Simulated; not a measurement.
# Rh3Cr3As3, revPBE with spin-orbit coupling: a self-consistent calculation at fixed positions

Program: an electronic-structure code (development build), plane waves with its own PAW datasets. The cell matches entry 1008980 of the Crystallography Open Database, at 1.012 times its volume per atom.

## Input

Lengths are in Å, energies in eV and positions fractional. Keys for the starting density, mixing and convergence are left out.

```yaml
crystal:
  lattice:
    - [6.410195, 0.0, 0.0]
    - [-3.205098, 5.551396, 0.0]
    - [0.0, 0.0, 3.733256]
  atoms:
    - { symbol: Rh, position: [0.261, 0.0, 0.0] }
    - { symbol: Rh, position: [0.739, 0.739, 0.0] }
    - { symbol: Rh, position: [0.0, 0.261, 0.0] }
    - { symbol: Cr, position: [0.588, 0.0, 0.5] }
    - { symbol: Cr, position: [0.412, 0.412, 0.5] }
    - { symbol: Cr, position: [0.0, 0.588, 0.5] }
    - { symbol: As, position: [0.0, 0.0, 0.5] }
    - { symbol: As, position: [0.3333, 0.6667, 0.0] }
    - { symbol: As, position: [0.6667, 0.3333, 0.0] }
kpoints:
  mp_grid: { grid: [3, 3, 5], shift: [0.0, 0.0, 0.5] }
magnetization:
  noncollinear: true
  spin_orbit: true
scf:
  occupations: { method: fermi_dirac }
hamiltonian:
  pseudopotentials: { kind: paw_fr }
  xc: revpbe
basis:
  ecutwfc: 420
```

## Result

- Free energy: -43954.9814 eV per cell, -4883.8868 eV per atom (its zero depends on the PAW datasets)
- Energy extrapolated to zero smearing: -43954.7529 eV per cell
- Valence electrons: 138
- k-points at the start of the run: 12
- Spin: spinor wavefunctions, with every site's spin moment under 0.01 μB

Electrons near each atom are the smooth valence density's integral over a sphere (radii in Å: Rh 1.40, Cr 1.40, As 1.40). The spheres may overlap, only waves up to 11 Å⁻¹ are summed, and the values aren't ionic charges.

| Atom | Electrons |
|---|---|
| Rh 1 | 16.54 |
| Rh 2 | 16.54 |
| Rh 3 | 16.54 |
| Cr 4 | 13.20 |
| Cr 5 | 13.20 |
| Cr 6 | 13.20 |
| As 7 | 14.61 |
| As 8 | 14.57 |
| As 9 | 14.57 |

Long-wave Fourier components of the smooth valence density, as its integral over the cell times exp(-iG·r), in electrons:

| h k l | d, Å | Re | Im |
|---|---|---|---|
| 0 1 0 | 5.551 | 4.07 | 0.00 |
| 1 0 0 | 5.551 | 4.07 | 0.00 |
| 1 -1 0 | 5.551 | 4.06 | 0.00 |
| 0 0 1 | 3.733 | 16.9 | 0.00 |
| 1 1 0 | 3.205 | 6.25 | -5.15 |
| 1 -2 0 | 3.205 | 6.25 | -5.15 |
| 2 -1 0 | 3.205 | 6.25 | 5.15 |
| 0 1 1 | 3.098 | -4.32 | 0.00 |
| 0 1 -1 | 3.098 | -4.32 | 0.00 |
| 1 0 1 | 3.098 | -4.32 | 0.00 |
| 1 0 -1 | 3.098 | -4.32 | 0.00 |
| 1 -1 1 | 3.098 | -4.33 | 0.00 |
| 1 -1 -1 | 3.098 | -4.33 | 0.00 |
| 0 2 0 | 2.776 | 6.93 | 0.00 |

This state isn't known to be the ground state.
